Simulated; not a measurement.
# Mn2I6, r2SCAN: a self-consistent calculation at fixed positions

Program: an electronic-structure code (development build), plane waves with its own PAW datasets. The cell is a known structure type with other elements put in, then strained and with its atoms displaced. It was generated, and needn't be a real material.

## Input

Lengths are in Å, energies in eV and positions fractional. Keys for the starting density, mixing and convergence are left out.

```yaml
crystal:
  lattice:
    - [3.599441, 6.240157, -9.4e-05]
    - [-3.604703, 6.243195, -0.000953]
    - [0.002543, -4.161673, 6.627573]
  atoms:
    - { symbol: Mn, position: [0.156889, 0.19066, 0.51889] }
    - { symbol: Mn, position: [0.84428, 0.827483, 0.496446] }
    - { symbol: I, position: [0.409743, 0.083815, 0.247194] }
    - { symbol: I, position: [0.748463, 0.429661, 0.259618] }
    - { symbol: I, position: [0.080104, 0.754416, 0.267149] }
    - { symbol: I, position: [0.576066, 0.904765, 0.758304] }
    - { symbol: I, position: [0.253221, 0.587183, 0.744928] }
    - { symbol: I, position: [0.951849, 0.26837, 0.779815] }
kpoints:
  mp_grid: { grid: [3, 3, 3], shift: [0.0, 0.0, 0.5] }
magnetization:
  spin_polarized: false
scf:
  occupations: { method: fermi_dirac }
  lower_state_search: "off"
hamiltonian:
  pseudopotentials: { kind: paw }
  xc: r2scan
total_charge: -1
basis:
  ecutwfc: 500
```

## Result

- Free energy: -52968.3460 eV per cell, -6621.0432 eV per atom (its zero depends on the PAW datasets)
- Energy extrapolated to zero smearing: -52968.0676 eV per cell
- Valence electrons: 133
- k-points at the start of the run: 14
- Spin: not polarised

Electrons near each atom are the smooth valence density's integral over a sphere (radii in Å: Mn 1.40, I 1.40). The spheres may overlap, only waves up to 11 Å⁻¹ are summed, and the values aren't ionic charges.

| Atom | Electrons |
|---|---|
| Mn 1 | 13.93 |
| Mn 2 | 13.91 |
| I 3 | 15.07 |
| I 4 | 15.08 |
| I 5 | 15.09 |
| I 6 | 15.07 |
| I 7 | 15.09 |
| I 8 | 15.09 |

Long-wave Fourier components of the smooth valence density, as its integral over the cell times exp(-iG·r), in electrons:

| h k l | d, Å | Re | Im |
|---|---|---|---|
| 0 0 1 | 6.627 | -26.4 | 1.15 |
| 1 1 -1 | 5.955 | 8.04 | -0.78 |
| 0 1 0 | 5.955 | 8.87 | 1.70 |
| 1 0 0 | 5.952 | 15.8 | -3.86 |
| 0 1 -1 | 5.287 | -10.2 | -1.74 |
| 1 1 0 | 5.286 | -18.2 | -3.93 |
| 1 0 -1 | 5.283 | -18.7 | 0.43 |
| 1 1 -2 | 3.889 | -9.20 | 1.61 |
| 0 1 1 | 3.888 | -7.15 | -3.95 |
| 1 0 1 | 3.887 | -8.47 | 1.91 |
| 1 2 -1 | 3.605 | -10.6 | -1.48 |
| 1 -1 0 | 3.602 | -9.19 | 0.85 |
| 2 1 -1 | 3.602 | -15.9 | 0.82 |
| 0 1 -2 | 3.354 | 11.6 | -1.40 |

This state isn't known to be the ground state.
